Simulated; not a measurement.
# S8P8, a composed functional: a self-consistent calculation at fixed positions

Program: an electronic-structure code (development build), plane waves with its own PAW datasets. The cell is strained, with displaced atoms. It was generated, and needn't be a real material.

## Input

Lengths are in Å, energies in eV and positions fractional. Keys for the starting density, mixing and convergence are left out.

```yaml
crystal:
  lattice:
    - [4.9043, 4.609101, 0.12329]
    - [4.813603, -4.511147, 0.164703]
    - [1.656381, 0.058291, -8.509493]
  atoms:
    - { symbol: S, position: [0.540041, 0.449136, 0.245779] }
    - { symbol: S, position: [0.461123, 0.532964, 0.749267] }
    - { symbol: P, position: [0.53542, 0.768989, 0.126327] }
    - { symbol: P, position: [0.239263, 0.465697, 0.374368] }
    - { symbol: P, position: [0.467129, 0.232089, 0.883926] }
    - { symbol: P, position: [0.76777, 0.524152, 0.628943] }
    - { symbol: S, position: [0.051621, 0.941265, 0.235986] }
    - { symbol: S, position: [0.952933, 0.045035, 0.75058] }
    - { symbol: S, position: [0.487261, 0.904359, 0.335028] }
    - { symbol: S, position: [0.097994, 0.524788, 0.165088] }
    - { symbol: S, position: [0.510552, 0.094479, 0.673386] }
    - { symbol: S, position: [0.905448, 0.490633, 0.837423] }
    - { symbol: P, position: [0.202626, 0.804167, 0.434146] }
    - { symbol: P, position: [0.198104, 0.797481, 0.071615] }
    - { symbol: P, position: [0.796175, 0.210392, 0.564835] }
    - { symbol: P, position: [0.801431, 0.203753, 0.933591] }
kpoints:
  mp_grid: { grid: [3, 3, 2], shift: [0.0, 0.5, 0.5] }
magnetization:
  spin_polarized: false
scf:
  occupations: { method: fermi_dirac }
  lower_state_search: "off"
hamiltonian:
  pseudopotentials: { kind: paw }
  xc:
    exchange: { pbe: { weight: 1.0, kappa: 1.234, mu: 0.2263 } }
    correlation: pbe
basis:
  ecutwfc: 420
```

## Result

- Free energy: -13323.2978 eV per cell, -832.7061 eV per atom (its zero depends on the PAW datasets)
- Energy extrapolated to zero smearing: -13323.2976 eV per cell
- Valence electrons: 88
- k-points at the start of the run: 9
- Spin: not polarised

Electrons near each atom are the smooth valence density's integral over a sphere (radii in Å: S 1.32, P 1.39). The spheres may overlap, only waves up to 11 Å⁻¹ are summed, and the values aren't ionic charges.

| Atom | Electrons |
|---|---|
| S 1 | 5.34 |
| S 2 | 5.38 |
| P 3 | 4.66 |
| P 4 | 4.66 |
| P 5 | 4.70 |
| P 6 | 4.81 |
| S 7 | 5.66 |
| S 8 | 5.44 |
| S 9 | 5.53 |
| S 10 | 5.62 |
| S 11 | 5.47 |
| S 12 | 5.51 |
| P 13 | 4.71 |
| P 14 | 5.24 |
| P 15 | 4.75 |
| P 16 | 4.81 |

Long-wave Fourier components of the smooth valence density, as its integral over the cell times exp(-iG·r), in electrons:

| h k l | d, Å | Re | Im |
|---|---|---|---|
| 0 0 1 | 8.555 | 1.10 | -0.16 |
| 1 0 0 | 6.669 | -4.11 | -0.21 |
| 0 1 0 | 6.550 | -4.08 | 0.01 |
| 1 0 1 | 5.595 | -12.1 | 0.15 |
| 0 1 1 | 5.481 | 12.8 | 0.10 |
| 1 0 -1 | 4.979 | 17.8 | -0.07 |
| 0 1 -1 | 4.960 | -17.2 | 0.38 |
| 1 1 0 | 4.796 | 13.0 | 0.71 |
| 1 -1 0 | 4.559 | -9.45 | -1.41 |
| 1 1 1 | 4.506 | 0.79 | 0.31 |
| 0 0 2 | 4.277 | -16.0 | -0.81 |
| 1 -1 1 | 4.040 | 3.51 | -0.05 |
| 1 -1 -1 | 4.007 | -3.02 | -0.77 |
| 1 1 -1 | 3.922 | -0.53 | 0.92 |

This state isn't known to be the ground state.
